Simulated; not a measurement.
# Lu7Te2Pd2, PBE: a self-consistent calculation at fixed positions

Program: an electronic-structure code (development build), plane waves with its own PAW datasets. The cell is strained, with displaced atoms. It was generated, and needn't be a real material.

## Input

Lengths are in Å, energies in eV and positions fractional. Keys for the starting density, mixing and convergence are left out.

```yaml
crystal:
  lattice:
    - [-1.957023, 7.641181, 4.743182]
    - [3.899836, -0.002091, -0.00248]
    - [1.948845, 7.632046, -4.731858]
  atoms:
    - { symbol: Lu, position: [0.029932, 0.098893, 0.019479] }
    - { symbol: Te, position: [0.230855, 0.708216, 0.729912] }
    - { symbol: Lu, position: [0.911956, 0.250098, 0.348597] }
    - { symbol: Lu, position: [0.624994, 0.291084, 0.067041] }
    - { symbol: Pd, position: [0.692233, 0.960641, 0.834345] }
    - { symbol: Pd, position: [0.157338, 0.960498, 0.29733] }
    - { symbol: Lu, position: [0.322147, 0.650176, 0.021903] }
    - { symbol: Lu, position: [0.957264, 0.651534, 0.731193] }
    - { symbol: Lu, position: [0.272449, 0.47291, 0.460096] }
    - { symbol: Lu, position: [0.540478, 0.407871, 0.731639] }
    - { symbol: Te, position: [0.686414, 0.699642, 0.325124] }
kpoints:
  mp_grid: { grid: [3, 5, 3], shift: [0.5, 0.5, 0.0] }
magnetization:
  spin_polarized: false
scf:
  occupations: { method: gaussian, width: 0.16 }
  lower_state_search: "off"
hamiltonian:
  pseudopotentials: { kind: paw }
  xc: pbe
basis:
  ecutwfc: 420
```

## Result

- Free energy: -131037.6612 eV per cell, -11912.5147 eV per atom (its zero depends on the PAW datasets)
- Energy extrapolated to zero smearing: -131037.6140 eV per cell
- Valence electrons: 243
- k-points at the start of the run: 23
- Spin: not polarised

Electrons near each atom are the smooth valence density's integral over a sphere (radii in Å: Lu 1.40, Te 1.40, Pd 1.40). The spheres may overlap, only waves up to 11 Å⁻¹ are summed, and the values aren't ionic charges.

| Atom | Electrons |
|---|---|
| Lu 1 | 22.95 |
| Te 2 | 14.50 |
| Lu 3 | 22.96 |
| Lu 4 | 22.88 |
| Pd 5 | 17.49 |
| Pd 6 | 17.36 |
| Lu 7 | 22.95 |
| Lu 8 | 23.08 |
| Lu 9 | 22.88 |
| Lu 10 | 22.90 |
| Te 11 | 14.29 |

Long-wave Fourier components of the smooth valence density, as its integral over the cell times exp(-iG·r), in electrons:

| h k l | d, Å | Re | Im |
|---|---|---|---|
| 1 0 0 | 8.055 | 12.2 | -7.00 |
| 0 0 1 | 8.045 | 21.2 | 5.88 |
| 1 0 1 | 7.637 | -19.3 | -5.74 |
| 1 0 -1 | 4.736 | -7.52 | 26.2 |
| 2 0 1 | 4.487 | 17.0 | 1.08 |
| 1 0 2 | 4.482 | -20.2 | -15.9 |
| 2 0 0 | 4.028 | -4.99 | -21.1 |
| 0 0 2 | 4.022 | -12.6 | 20.8 |
| 2 0 2 | 3.818 | -31.2 | -9.51 |
| 1 -1 0 | 3.780 | 3.71 | 14.0 |
| 0 1 1 | 3.778 | -3.30 | -26.3 |
| 1 -1 -1 | 3.608 | -28.1 | 6.12 |
| 0 1 0 | 3.605 | -26.4 | -3.72 |
| 2 -1 0 | 3.264 | 19.9 | 11.2 |

This state isn't known to be the ground state.
